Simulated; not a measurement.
# Rb3AuO, r2SCAN: a self-consistent calculation at fixed positions

Program: an electronic-structure code (development build), plane waves with its own PAW datasets. The cell is strained, with displaced atoms. It was generated, and needn't be a real material.

## Input

Lengths are in Å, energies in eV and positions fractional. Keys for the starting density, mixing and convergence are left out.

```yaml
crystal:
  lattice:
    - [5.697643, -0.021912, 0.035443]
    - [-0.021912, 5.512347, -0.078265]
    - [0.035443, -0.078265, 5.659164]
  atoms:
    - { symbol: Rb, position: [0.504894, 0.507513, 0.018075] }
    - { symbol: Rb, position: [0.947533, 0.499115, 0.526606] }
    - { symbol: Rb, position: [0.486399, 0.992304, 0.553832] }
    - { symbol: Au, position: [0.968971, 0.997609, 0.005403] }
    - { symbol: O, position: [0.489171, 0.489947, 0.509813] }
kpoints:
  mp_grid: { grid: [3, 3, 3], shift: [0.5, 0.0, 0.0] }
magnetization:
  spin_polarized: false
scf:
  occupations: { method: fermi_dirac, width: 0.042 }
  lower_state_search: "off"
hamiltonian:
  pseudopotentials: { kind: paw }
  xc: r2scan
basis:
  ecutwfc: 500
```

## Result

- Free energy: -23567.1046 eV per cell, -4713.4209 eV per atom (its zero depends on the PAW datasets)
- Energy extrapolated to zero smearing: -23567.1043 eV per cell
- Valence electrons: 52
- k-points at the start of the run: 14
- Spin: not polarised

Electrons near each atom are the smooth valence density's integral over a sphere (radii in Å: Rb 1.40, Au 1.40, O 0.95). The spheres may overlap, only waves up to 11 Å⁻¹ are summed, and the values aren't ionic charges.

| Atom | Electrons |
|---|---|
| Rb 1 | 7.48 |
| Rb 2 | 7.49 |
| Rb 3 | 7.49 |
| Au 4 | 17.77 |
| O 5 | 5.55 |

Long-wave Fourier components of the smooth valence density, as the integral over the cell of the density times exp(-iG·r), in electrons:

| h k l | d, Å | Re | Im |
|---|---|---|---|
| 1 0 0 | 5.697 | 2.99 | 4.66 |
| 0 0 1 | 5.657 | 4.06 | 2.49 |
| 0 1 0 | 5.511 | 3.60 | 0.48 |
| 1 0 1 | 4.039 | 14.3 | 0.91 |
| 0 1 -1 | 4.004 | 14.8 | -0.12 |
| 1 0 -1 | 3.990 | 14.2 | 3.22 |
| 1 -1 0 | 3.976 | 14.5 | 0.76 |
| 1 1 0 | 3.946 | 14.3 | 0.78 |
| 0 1 1 | 3.893 | 14.5 | 1.32 |
| 1 -1 1 | 3.298 | 21.5 | 1.01 |
| 1 1 -1 | 3.254 | 20.2 | 6.58 |
| 1 1 1 | 3.219 | 20.9 | 0.81 |
| 1 -1 -1 | 3.210 | 20.1 | 6.71 |
| 2 0 0 | 2.849 | 25.6 | 7.64 |

This state isn't known to be the ground state.
